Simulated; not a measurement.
# Al4Hg2Se8, a composed functional: a self-consistent calculation at fixed positions

Program: an electronic-structure code (development build), plane waves with its own PAW datasets. The cell is a slab in vacuum. It was generated, and needn't be a real material.

## Input

Lengths are in Å, energies in eV and positions fractional. Keys for the starting density, mixing and convergence are left out.

```yaml
crystal:
  lattice:
    - [6.72736, 0.0, 0.0]
    - [2.420733, -5.208447, 0.0]
    - [0.0, 0.0, 21.032017]
  atoms:
    - { symbol: Al, position: [0.707205, 0.148609, 0.116726] }
    - { symbol: Al, position: [0.139422, 0.925923, 0.356264] }
    - { symbol: Hg, position: [0.317086, 0.84891, 0.175826] }
    - { symbol: Hg, position: [0.75847, 0.625644, 0.419571] }
    - { symbol: Se, position: [0.784492, 0.379629, 0.033781] }
    - { symbol: Se, position: [0.22243, 0.167258, 0.271938] }
    - { symbol: Se, position: [0.41171, 0.054767, 0.075226] }
    - { symbol: Se, position: [0.842264, 0.848498, 0.316059] }
    - { symbol: Se, position: [0.997112, 0.719327, 0.145237] }
    - { symbol: Se, position: [0.42526, 0.512778, 0.388828] }
    - { symbol: Se, position: [0.651684, 0.411391, 0.208724] }
    - { symbol: Se, position: [0.084169, 0.185294, 0.448788] }
    - { symbol: Al, position: [0.097355, 0.4446, 0.057833] }
    - { symbol: Al, position: [0.529515, 0.231306, 0.298417] }
kpoints:
  mp_grid: { grid: [3, 4, 1], shift: [0.0, 0.0, 0.0] }
magnetization:
  spin_polarized: false
scf:
  occupations: { method: fermi_dirac }
  lower_state_search: "off"
hamiltonian:
  pseudopotentials: { kind: paw }
  xc: { exchange: r2scan, correlation: pbe }
basis:
  ecutwfc: 500
```

## Result

- Free energy: -73644.0001 eV per cell, -5260.2857 eV per atom (its zero depends on the PAW datasets)
- Energy extrapolated to zero smearing: -73643.9958 eV per cell
- Valence electrons: 180
- k-points at the start of the run: 7
- Spin: not polarised

Electrons near each atom are the smooth valence density's integral over a sphere (radii in Å: Al 1.40, Hg 1.40, Se 1.40). The spheres may overlap, only waves up to 11 Å⁻¹ are summed, and the values aren't ionic charges.

| Atom | Electrons |
|---|---|
| Al 1 | 2.15 |
| Al 2 | 2.18 |
| Hg 3 | 18.61 |
| Hg 4 | 18.48 |
| Se 5 | 15.17 |
| Se 6 | 15.23 |
| Se 7 | 15.18 |
| Se 8 | 15.21 |
| Se 9 | 15.16 |
| Se 10 | 15.16 |
| Se 11 | 15.18 |
| Se 12 | 15.04 |
| Al 13 | 2.09 |
| Al 14 | 2.30 |

Long-wave Fourier components of the smooth valence density, as its integral over the cell times exp(-iG·r), in electrons:

| h k l | d, Å | Re | Im |
|---|---|---|---|
| 0 0 1 | 21.032 | 1.31 | -119 |
| 0 0 2 | 10.516 | -6.19 | -0.84 |
| 0 0 3 | 7.011 | -6.45 | -43.5 |
| 1 0 0 | 6.101 | 1.10 | 3.82 |
| 1 0 1 | 5.859 | -14.2 | 0.88 |
| 1 0 -1 | 5.859 | -5.80 | -4.54 |
| 1 0 2 | 5.277 | -7.53 | 20.6 |
| 1 0 -2 | 5.277 | 19.4 | 8.40 |
| 0 0 4 | 5.258 | -13.4 | 19.1 |
| 0 1 0 | 5.208 | -5.74 | 2.13 |
| 1 1 0 | 5.185 | -3.98 | -34.4 |
| 0 1 1 | 5.056 | 21.8 | -5.84 |
| 0 1 -1 | 5.056 | 0.95 | -2.60 |
| 1 1 1 | 5.034 | -7.72 | 1.24 |

This state isn't known to be the ground state.
